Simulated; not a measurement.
# ReBa2O6Ca, r2SCAN: a self-consistent calculation at fixed positions

Program: an electronic-structure code (development build), plane waves with its own PAW datasets. The cell is a slab in vacuum. It was generated, and needn't be a real material.

## Input

Lengths are in Å, energies in eV and positions fractional. Keys for the starting density, mixing and convergence are left out.

```yaml
crystal:
  lattice:
    - [6.136023, 0.0, 0.0]
    - [-0.216655, 8.211766, 0.0]
    - [0.0, 0.0, 10.893433]
  atoms:
    - { symbol: Re, position: [0.128692, 0.135603, 0.069423] }
    - { symbol: Ba, position: [0.627079, 0.374602, 0.061608] }
    - { symbol: Ba, position: [0.636527, 0.884729, 0.067968] }
    - { symbol: O, position: [0.135699, 0.369957, 0.086961] }
    - { symbol: O, position: [0.382246, 0.118879, 0.200576] }
    - { symbol: O, position: [0.100479, 0.893587, 0.057238] }
    - { symbol: O, position: [0.404315, 0.659555, 0.212777] }
    - { symbol: O, position: [0.870063, 0.630551, 0.217294] }
    - { symbol: O, position: [0.909141, 0.141222, 0.197918] }
    - { symbol: Ca, position: [0.12118, 0.63207, 0.069306] }
kpoints:
  mp_grid: { grid: [3, 3, 1], shift: [0.0, 0.0, 0.0] }
magnetization:
  spin_polarized: false
scf:
  occupations: { method: fermi_dirac }
  lower_state_search: "off"
hamiltonian:
  pseudopotentials: { kind: paw }
  xc: r2scan
basis:
  ecutwfc: 500
```

## Result

- Free energy: -28037.7708 eV per cell, -2803.7771 eV per atom (its zero depends on the PAW datasets)
- Energy extrapolated to zero smearing: -28037.6625 eV per cell
- Valence electrons: 81
- k-points at the start of the run: 5
- Spin: not polarised

Electrons near each atom are the smooth valence density's integral over a sphere (radii in Å: Re 1.40, Ba 1.40, O 0.95, Ca 1.40). The spheres may overlap, only waves up to 11 Å⁻¹ are summed, and the values aren't ionic charges.

| Atom | Electrons |
|---|---|
| Re 1 | 13.70 |
| Ba 2 | 7.29 |
| Ba 3 | 7.31 |
| O 4 | 5.65 |
| O 5 | 5.43 |
| O 6 | 5.63 |
| O 7 | 5.37 |
| O 8 | 5.38 |
| O 9 | 5.50 |
| Ca 10 | 8.77 |

Long-wave Fourier components of the smooth valence density, as the integral over the cell of the density times exp(-iG·r), in electrons:

| h k l | d, Å | Re | Im |
|---|---|---|---|
| 0 0 1 | 10.893 | 54.1 | -45.8 |
| 0 1 0 | 8.212 | 4.67 | -3.76 |
| 0 1 1 | 6.557 | 3.56 | -5.74 |
| 0 1 -1 | 6.557 | 5.66 | -3.08 |
| 1 0 0 | 6.134 | 13.3 | -11.9 |
| 0 0 2 | 5.447 | 9.56 | -45.4 |
| 1 0 1 | 5.345 | 6.72 | -16.1 |
| 1 0 -1 | 5.345 | 17.0 | -5.20 |
| 1 -1 0 | 4.978 | 6.34 | 0.21 |
| 1 1 0 | 4.853 | -1.53 | -6.53 |
| 0 1 2 | 4.539 | -1.15 | -6.11 |
| 0 1 -2 | 4.539 | 7.29 | -0.01 |
| 1 -1 1 | 4.527 | 6.27 | -2.61 |
| 1 -1 -1 | 4.527 | 4.22 | 2.45 |

This state isn't known to be the ground state.
